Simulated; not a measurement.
# CeRbSe2, PBE: a self-consistent calculation at fixed positions

Program: an electronic-structure code (development build), plane waves with its own PAW datasets. The cell is a known structure type with other elements put in, then strained and with its atoms displaced. It was generated, and needn't be a real material.

## Input

Lengths are in Å, energies in eV and positions fractional. Keys for the starting density, mixing and convergence are left out.

```yaml
crystal:
  lattice:
    - [4.328202, -3.4e-05, 6.0e-05]
    - [-2.16413, 3.749046, -0.000157]
    - [-2.164001, 1.249428, 7.858027]
  atoms:
    - { symbol: Ce, position: [0.996103, 0.897939, 0.999794] }
    - { symbol: Rb, position: [0.47639, 0.533108, 0.490274] }
    - { symbol: Se, position: [0.296632, 0.831273, 0.771852] }
    - { symbol: Se, position: [0.643585, 0.17613, 0.213134] }
kpoints:
  mp_grid: { grid: [5, 5, 3], shift: [0.5, 0.5, 0.5] }
magnetization:
  spin_polarized: false
scf:
  occupations: { method: fermi_dirac }
  lower_state_search: "off"
hamiltonian:
  pseudopotentials: { kind: paw }
  xc: pbe
basis:
  ecutwfc: 420
```

## Result

- Free energy: -20787.0116 eV per cell, -5196.7529 eV per atom (its zero depends on the PAW datasets)
- Energy extrapolated to zero smearing: -20786.8498 eV per cell
- Valence electrons: 53
- k-points at the start of the run: 38
- Spin: not polarised

Electrons near each atom are the smooth valence density's integral over a sphere (radii in Å: Ce 1.40, Rb 1.40, Se 1.40). The spheres may overlap, only waves up to 11 Å⁻¹ are summed, and the values aren't ionic charges.

| Atom | Electrons |
|---|---|
| Ce 1 | 9.35 |
| Rb 2 | 7.50 |
| Se 3 | 15.10 |
| Se 4 | 15.12 |

Long-wave Fourier components of the smooth valence density, as its integral over the cell times exp(-iG·r), in electrons:

| h k l | d, Å | Re | Im |
|---|---|---|---|
| 0 0 1 | 7.858 | 7.91 | -0.19 |
| 0 0 2 | 3.929 | -11.6 | -1.56 |
| 0 1 0 | 3.703 | 11.4 | 4.52 |
| 1 -1 -1 | 3.702 | -4.69 | -5.90 |
| 1 0 0 | 3.702 | -10.4 | -2.79 |
| 0 1 1 | 3.573 | -9.24 | 2.38 |
| 1 -1 0 | 3.572 | -14.2 | -6.78 |
| 1 0 -1 | 3.572 | -12.1 | -2.72 |
| 0 1 -1 | 3.163 | 30.0 | 0.30 |
| 1 0 1 | 3.163 | 26.7 | 5.22 |
| 1 -1 -2 | 3.163 | 29.3 | 0.61 |
| 0 1 2 | 2.934 | -16.7 | 1.90 |
| 1 -1 1 | 2.934 | -3.80 | -5.27 |
| 1 0 -2 | 2.934 | 2.71 | 0.18 |

This state isn't known to be the ground state.
